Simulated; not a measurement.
# PtCoF6, r2SCAN: a self-consistent calculation at fixed positions

Program: an electronic-structure code (development build), plane waves with its own PAW datasets. The cell is strained, with displaced atoms. It was generated, and needn't be a real material.

## Input

Lengths are in Å, energies in eV and positions fractional. Keys for the starting density, mixing and convergence are left out.

```yaml
crystal:
  lattice:
    - [4.878274, -0.026065, 0.128072]
    - [-2.461711, 4.163867, -0.130777]
    - [0.13296, -2.838171, 4.613749]
  atoms:
    - { symbol: Pt, position: [0.99353, 0.984159, 0.990344] }
    - { symbol: Co, position: [0.50201, 0.004616, 0.506692] }
    - { symbol: F, position: [0.234401, 0.891484, 0.754819] }
    - { symbol: F, position: [0.865844, 0.110117, 0.749128] }
    - { symbol: F, position: [0.620741, 0.488226, 0.742889] }
    - { symbol: F, position: [0.769635, 0.128396, 0.237826] }
    - { symbol: F, position: [0.119053, 0.888593, 0.2663] }
    - { symbol: F, position: [0.366742, 0.511505, 0.248187] }
kpoints:
  mp_grid: { grid: [5, 5, 4], shift: [0.5, 0.5, 0.5] }
magnetization:
  spin_polarized: true
scf:
  occupations: { method: fermi_dirac }
hamiltonian:
  pseudopotentials: { kind: paw }
  xc: r2scan
basis:
  ecutwfc: 500
```

## Result

- Free energy: -22522.3545 eV per cell, -2815.2943 eV per atom (its zero depends on the PAW datasets)
- Energy extrapolated to zero smearing: -22522.3537 eV per cell
- Valence electrons: 77
- k-points at the start of the run: 50
- Spin: collinear
- Total spin moment of the cell: about 3.0 μB

Electrons near each atom are the smooth valence density's integral over a sphere (radii in Å: Pt 1.40, Co 1.39, F 0.96). The spheres may overlap, only waves up to 11 Å⁻¹ are summed, and the values aren't ionic charges. The spin moments are the program's own, from other spheres that don't overlap.

| Atom | Electrons | Spin moment, μB |
|---|---|---|
| Pt 1 | 18.40 | 0.03 |
| Co 2 | 17.42 | 2.45 |
| F 3 | 6.96 | 0.04 |
| F 4 | 6.79 | 0.03 |
| F 5 | 6.87 | 0.05 |
| F 6 | 6.89 | 0.04 |
| F 7 | 6.76 | 0.03 |
| F 8 | 6.82 | 0.05 |

Long-wave Fourier components of the smooth valence density, as the integral over the cell of the density times exp(-iG·r), in electrons:

| h k l | d, Å | Re | Im |
|---|---|---|---|
| 0 0 1 | 4.563 | -0.79 | 1.43 |
| 1 0 0 | 4.034 | 0.53 | 0.75 |
| 0 1 -1 | 4.006 | -1.21 | -0.85 |
| 1 -1 0 | 3.965 | 0.64 | -0.99 |
| 1 -1 1 | 3.693 | 32.0 | 0.99 |
| 1 0 -1 | 3.526 | 30.0 | 1.43 |
| 0 1 0 | 3.500 | 31.0 | 0.30 |
| 1 0 1 | 2.687 | 16.6 | -0.04 |
| 0 1 -2 | 2.681 | 17.7 | -0.11 |
| 1 -1 -1 | 2.582 | 14.3 | 0.17 |
| 2 -1 0 | 2.437 | 5.99 | -0.91 |
| 1 -2 1 | 2.416 | 5.72 | -1.06 |
| 1 1 -1 | 2.396 | 7.58 | 1.21 |
| 1 -1 2 | 2.363 | -2.26 | 1.28 |

This state isn't known to be the ground state.
